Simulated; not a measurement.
# SiCs2F6, a composed functional: a self-consistent calculation at fixed positions

Program: an electronic-structure code (development build), plane waves with its own PAW datasets. The cell is a slab in vacuum. It was generated, and needn't be a real material.

## Input

Lengths are in Å, energies in eV and positions fractional. Keys for the starting density, mixing and convergence are left out.

```yaml
crystal:
  lattice:
    - [6.655854, 0.0, 0.0]
    - [-2.979988, 5.362368, 0.0]
    - [0.0, 0.0, 19.44373112]
  atoms:
    - { symbol: Si, position: [0.837584, 0.138265, 0.49702584] }
    - { symbol: Cs, position: [0.51621, 0.469098, 0.56284111] }
    - { symbol: Cs, position: [0.173412, 0.815857, 0.4371589] }
    - { symbol: F, position: [0.980441, 0.999737, 0.55537558] }
    - { symbol: F, position: [0.111195, 0.286921, 0.44617069] }
    - { symbol: F, position: [0.690427, 0.281349, 0.44698357] }
    - { symbol: F, position: [0.558142, 0.990318, 0.55164282] }
    - { symbol: F, position: [0.979081, 0.41368, 0.55230184] }
    - { symbol: F, position: [0.70008, 0.885916, 0.44436885] }
kpoints:
  mp_grid: { grid: [3, 4, 1], shift: [0.0, 0.0, 0.0] }
magnetization:
  spin_polarized: false
scf:
  occupations: { method: fermi_dirac }
  lower_state_search: "off"
hamiltonian:
  pseudopotentials: { kind: paw }
  xc:
    exchange: { pbe: { weight: 1.0, kappa: 0.886, mu: 0.2343 } }
    correlation: pbesol
efield:
  axis: 3
  dipole_correction: true
  amplitude: 0.148
basis:
  ecutwfc: 420
```

## Result

- Free energy: -16915.7473 eV per cell, -1879.5275 eV per atom (its zero depends on the PAW datasets)
- Energy extrapolated to zero smearing: -16915.7473 eV per cell
- Valence electrons: 64
- k-points at the start of the run: 7
- Spin: not polarised

Electrons near each atom are the smooth valence density's integral over a sphere (radii in Å: Si 1.40, Cs 1.40, F 0.96). The spheres may overlap, only waves up to 11 Å⁻¹ are summed, and the values aren't ionic charges.

| Atom | Electrons |
|---|---|
| Si 1 | 4.99 |
| Cs 2 | 6.69 |
| Cs 3 | 6.68 |
| F 4 | 6.68 |
| F 5 | 6.70 |
| F 6 | 6.70 |
| F 7 | 6.69 |
| F 8 | 6.70 |
| F 9 | 6.76 |

Long-wave Fourier components of the smooth valence density, as its integral over the cell times exp(-iG·r), in electrons:

| h k l | d, Å | Re | Im |
|---|---|---|---|
| 0 0 1 | 19.444 | -59.5 | -0.20 |
| 0 0 2 | 9.722 | 46.9 | 0.33 |
| 0 0 3 | 6.481 | -29.3 | -0.34 |
| 1 0 0 | 5.818 | 5.53 | 9.44 |
| 1 0 1 | 5.574 | -6.16 | -10.3 |
| 1 0 -1 | 5.574 | -4.45 | -7.81 |
| 1 -1 0 | 5.490 | -4.25 | 10.2 |
| 0 1 0 | 5.362 | 7.68 | -8.95 |
| 1 -1 1 | 5.283 | 3.93 | -7.90 |
| 1 -1 -1 | 5.283 | 4.37 | -11.8 |
| 0 1 1 | 5.169 | -6.66 | 7.24 |
| 0 1 -1 | 5.169 | -7.98 | 10.0 |
| 1 0 2 | 4.992 | 5.91 | 9.87 |
| 1 0 -2 | 4.992 | 3.31 | 6.02 |

This state isn't known to be the ground state.
